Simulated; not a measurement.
# Ga16N15, PBE: a self-consistent calculation at fixed positions

Program: an electronic-structure code (development build), plane waves with its own PAW datasets. The cell is a crystal's, with a point defect. It was generated, and needn't be a real material.

## Input

Lengths are in Å, energies in eV and positions fractional. Keys for the starting density, mixing and convergence are left out.

```yaml
crystal:
  lattice:
    - [6.35011454, 0.0, 0.0]
    - [-3.17505727, 5.49936051, 0.0]
    - [0.0, 0.0, 10.25543499]
  atoms:
    - { symbol: Ga, position: [0.166666667, 0.833333333, 0.0] }
    - { symbol: Ga, position: [0.166666667, 0.833333333, 0.5] }
    - { symbol: Ga, position: [0.166666667, 0.333333333, 0.0], spin: 0.25 }
    - { symbol: Ga, position: [0.166666667, 0.333333333, 0.5] }
    - { symbol: Ga, position: [0.666666667, 0.833333333, 0.0], spin: 0.25 }
    - { symbol: Ga, position: [0.666666667, 0.833333333, 0.5] }
    - { symbol: Ga, position: [0.666666667, 0.333333333, 0.0], spin: 0.25 }
    - { symbol: Ga, position: [0.666666667, 0.333333333, 0.5] }
    - { symbol: Ga, position: [0.333333333, 0.666666667, 0.25] }
    - { symbol: Ga, position: [0.333333333, 0.666666667, 0.75] }
    - { symbol: Ga, position: [0.333333333, 0.166666667, 0.25] }
    - { symbol: Ga, position: [0.333333333, 0.166666667, 0.75] }
    - { symbol: Ga, position: [0.833333333, 0.666666667, 0.25] }
    - { symbol: Ga, position: [0.833333333, 0.666666667, 0.75] }
    - { symbol: Ga, position: [0.833333333, 0.166666667, 0.25] }
    - { symbol: Ga, position: [0.833333333, 0.166666667, 0.75], spin: 0.25 }
    - { symbol: "N", position: [0.166666667, 0.833333333, 0.1895] }
    - { symbol: "N", position: [0.166666667, 0.833333333, 0.6895] }
    - { symbol: "N", position: [0.166666667, 0.333333333, 0.1895] }
    - { symbol: "N", position: [0.166666667, 0.333333333, 0.6895] }
    - { symbol: "N", position: [0.666666667, 0.833333333, 0.1895] }
    - { symbol: "N", position: [0.666666667, 0.833333333, 0.6895] }
    - { symbol: "N", position: [0.666666667, 0.333333333, 0.1895] }
    - { symbol: "N", position: [0.666666667, 0.333333333, 0.6895] }
    - { symbol: "N", position: [0.333333333, 0.666666667, 0.4395] }
    - { symbol: "N", position: [0.333333333, 0.666666667, 0.9395] }
    - { symbol: "N", position: [0.333333333, 0.166666667, 0.4395] }
    - { symbol: "N", position: [0.333333333, 0.166666667, 0.9395] }
    - { symbol: "N", position: [0.833333333, 0.666666667, 0.4395] }
    - { symbol: "N", position: [0.833333333, 0.666666667, 0.9395] }
    - { symbol: "N", position: [0.833333333, 0.166666667, 0.4395] }
kpoints:
  mp_grid: { grid: [4, 4, 2], shift: [0.0, 0.0, 0.0] }
magnetization:
  spin_polarized: true
scf:
  occupations: { method: fermi_dirac }
hamiltonian:
  pseudopotentials: { kind: paw }
  xc: pbe
basis:
  ecutwfc: 420
```

## Result

- Free energy: -66298.8966 eV per cell, -2138.6741 eV per atom (its zero depends on the PAW datasets)
- Energy extrapolated to zero smearing: -66298.8564 eV per cell
- Valence electrons: 283
- k-points at the start of the run: 8
- Spin: collinear, with every site's spin moment under 0.01 μB

Electrons near each atom are the smooth valence density's integral over a sphere (radii in Å: Ga 1.40, N 1.02). The spheres may overlap, only waves up to 11 Å⁻¹ are summed, and the values aren't ionic charges.

| Atom | Electrons |
|---|---|
| Ga 1 | 13.04 |
| Ga 2 | 13.05 |
| Ga 3 | 12.73 |
| Ga 4 | 13.05 |
| Ga 5 | 12.73 |
| Ga 6 | 13.05 |
| Ga 7 | 12.73 |
| Ga 8 | 13.05 |
| Ga 9 | 13.05 |
| Ga 10 | 13.04 |
| Ga 11 | 13.05 |
| Ga 12 | 13.04 |
| Ga 13 | 13.05 |
| Ga 14 | 13.04 |
| Ga 15 | 13.04 |
| Ga 16 | 12.70 |
| N 17 | 5.04 |
| N 18 | 5.04 |
| N 19 | 5.03 |
| N 20 | 5.03 |
| N 21 | 5.03 |
| N 22 | 5.03 |
| N 23 | 5.03 |
| N 24 | 5.03 |
| N 25 | 5.03 |
| N 26 | 5.02 |
| N 27 | 5.03 |
| N 28 | 5.02 |
| N 29 | 5.03 |
| N 30 | 5.02 |
| N 31 | 5.04 |

Long-wave Fourier components of the smooth valence density, as its integral over the cell times exp(-iG·r), in electrons:

| h k l | d, Å | Re | Im |
|---|---|---|---|
| 0 0 1 | 10.255 | -4.47 | -1.80 |
| 1 0 0 | 5.499 | -2.21 | -3.86 |
| 0 1 0 | 5.499 | -2.21 | 3.86 |
| 1 -1 0 | 5.499 | 2.21 | -3.86 |
| 0 0 2 | 5.128 | -3.12 | -2.96 |
| 1 0 1 | 4.846 | -0.59 | -4.25 |
| 1 0 -1 | 4.846 | -3.36 | -2.65 |
| 0 1 1 | 4.846 | -3.36 | 2.65 |
| 0 1 -1 | 4.846 | -0.59 | 4.25 |
| 1 -1 1 | 4.846 | 3.36 | -2.65 |
| 1 -1 -1 | 4.846 | 0.59 | -4.25 |
| 0 1 2 | 3.750 | -3.69 | 1.06 |
| 0 1 -2 | 3.750 | 0.92 | 3.78 |
| 1 0 2 | 3.750 | 0.92 | -3.78 |

This state isn't known to be the ground state.
